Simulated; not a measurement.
# Se4In2Zn, PBE: a self-consistent calculation at fixed positions

Program: an electronic-structure code (development build), plane waves with its own PAW datasets. The cell is strained, with displaced atoms. It was generated, and needn't be a real material.

## Input

Lengths are in Å, energies in eV and positions fractional. Keys for the starting density, mixing and convergence are left out.

```yaml
crystal:
  lattice:
    - [0.004058, 5.749454, -0.000238]
    - [5.745105, 0.004058, -0.005537]
    - [2.880118, 2.876994, -5.74755]
  atoms:
    - { symbol: Se, position: [0.329838, 0.368098, 0.755809] }
    - { symbol: Se, position: [0.622221, 0.111876, 0.259784] }
    - { symbol: Se, position: [0.889478, 0.846518, 0.745307] }
    - { symbol: Se, position: [0.118883, 0.6454, 0.24169] }
    - { symbol: In, position: [0.748851, 0.263111, 0.479941] }
    - { symbol: Zn, position: [0.009819, 0.005728, 0.000415] }
    - { symbol: In, position: [0.480653, 0.534355, 0.00403] }
kpoints:
  mp_grid: { grid: [4, 4, 3], shift: [0.0, 0.5, 0.0] }
magnetization:
  spin_polarized: false
scf:
  occupations: { method: fermi_dirac }
  lower_state_search: "off"
hamiltonian:
  pseudopotentials: { kind: paw }
  xc: pbe
basis:
  ecutwfc: 420
```

## Result

- Free energy: -36394.1466 eV per cell, -5199.1638 eV per atom (its zero depends on the PAW datasets)
- Energy extrapolated to zero smearing: -36394.1466 eV per cell
- Valence electrons: 102
- k-points at the start of the run: 24
- Spin: not polarised

Electrons near each atom are the smooth valence density's integral over a sphere (radii in Å: Se 1.40, In 1.40, Zn 1.40). The spheres may overlap, only waves up to 11 Å⁻¹ are summed, and the values aren't ionic charges.

| Atom | Electrons |
|---|---|
| Se 1 | 15.09 |
| Se 2 | 15.12 |
| Se 3 | 15.06 |
| Se 4 | 15.25 |
| In 5 | 11.57 |
| Zn 6 | 11.44 |
| In 7 | 11.62 |

Long-wave Fourier components of the smooth valence density, as the integral over the cell of the density times exp(-iG·r), in electrons:

| h k l | d, Å | Re | Im |
|---|---|---|---|
| 0 0 1 | 5.745 | 10.7 | -1.58 |
| 0 1 1 | 5.143 | -1.04 | 9.22 |
| 1 0 1 | 5.142 | 5.46 | -9.90 |
| 1 0 0 | 5.141 | 4.12 | 5.38 |
| 0 1 0 | 5.135 | 0.01 | -5.28 |
| 1 1 1 | 4.067 | 10.0 | -7.75 |
| 1 -1 0 | 4.061 | 8.35 | 0.34 |
| 1 1 2 | 3.321 | 29.4 | -46.6 |
| 1 -1 -1 | 3.318 | 25.7 | -43.1 |
| 1 1 0 | 3.317 | 20.2 | 43.5 |
| 1 -1 1 | 3.314 | 24.0 | 49.5 |
| 0 1 2 | 3.189 | 4.88 | -7.66 |
| 1 0 2 | 3.188 | -5.30 | 6.08 |
| 1 0 -1 | 3.187 | -2.38 | -13.9 |

This state isn't known to be the ground state.
